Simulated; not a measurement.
# Si2CaZn2, a composed functional: a self-consistent calculation at fixed positions

Program: an electronic-structure code (development build), plane waves with its own PAW datasets. The cell is a known structure type with other elements put in, then strained and with its atoms displaced. It was generated, and needn't be a real material.

## Input

Lengths are in Å, energies in eV and positions fractional. Keys for the starting density, mixing and convergence are left out.

```yaml
crystal:
  lattice:
    - [-0.005585, 4.065566, -0.008525]
    - [4.085812, -0.005585, -0.01535]
    - [2.059894, 2.040976, -5.306048]
  atoms:
    - { symbol: Si, position: [0.333537, 0.405604, 0.2544] }
    - { symbol: Si, position: [0.625173, 0.660937, 0.747146] }
    - { symbol: Ca, position: [0.036206, 0.014051, 0.952414] }
    - { symbol: Zn, position: [0.84326, 0.20073, 0.461178] }
    - { symbol: Zn, position: [0.294501, 0.761719, 0.505323] }
kpoints:
  mp_grid: { grid: [5, 5, 4], shift: [0.5, 0.5, 0.5] }
magnetization:
  spin_polarized: false
scf:
  occupations: { method: fermi_dirac }
  lower_state_search: "off"
hamiltonian:
  pseudopotentials: { kind: paw }
  xc: { exchange: r2scan, correlation: pbe }
basis:
  ecutwfc: 500
```

## Result

- Free energy: -9749.6612 eV per cell, -1949.9322 eV per atom (its zero depends on the PAW datasets)
- Energy extrapolated to zero smearing: -9749.6410 eV per cell
- Valence electrons: 42
- k-points at the start of the run: 50
- Spin: not polarised

Electrons near each atom are the smooth valence density's integral over a sphere (radii in Å: Si 1.40, Ca 1.40, Zn 1.40). The spheres may overlap, only waves up to 11 Å⁻¹ are summed, and the values aren't ionic charges.

| Atom | Electrons |
|---|---|
| Si 1 | 3.80 |
| Si 2 | 3.60 |
| Ca 3 | 8.45 |
| Zn 4 | 11.92 |
| Zn 5 | 11.70 |

Long-wave Fourier components of the smooth valence density, as its integral over the cell times exp(-iG·r), in electrons:

| h k l | d, Å | Re | Im |
|---|---|---|---|
| 0 0 1 | 5.294 | -13.3 | 0.17 |
| 0 1 1 | 3.821 | -2.07 | 0.61 |
| 0 1 0 | 3.802 | 7.63 | 0.40 |
| 1 0 1 | 3.801 | 3.47 | 0.20 |
| 1 0 0 | 3.790 | 6.85 | -3.03 |
| 1 -1 0 | 2.886 | -6.19 | 8.13 |
| 1 1 1 | 2.878 | -8.71 | 3.18 |
| 0 1 2 | 2.681 | 12.3 | 4.55 |
| 1 0 2 | 2.671 | 3.77 | 2.38 |
| 0 1 -1 | 2.661 | 4.95 | -2.19 |
| 1 0 -1 | 2.660 | 1.69 | 0.06 |
| 0 0 2 | 2.647 | 17.2 | 6.01 |
| 1 1 2 | 2.537 | 19.1 | -0.22 |
| 1 -1 -1 | 2.536 | 14.8 | -10.4 |

This state isn't known to be the ground state.
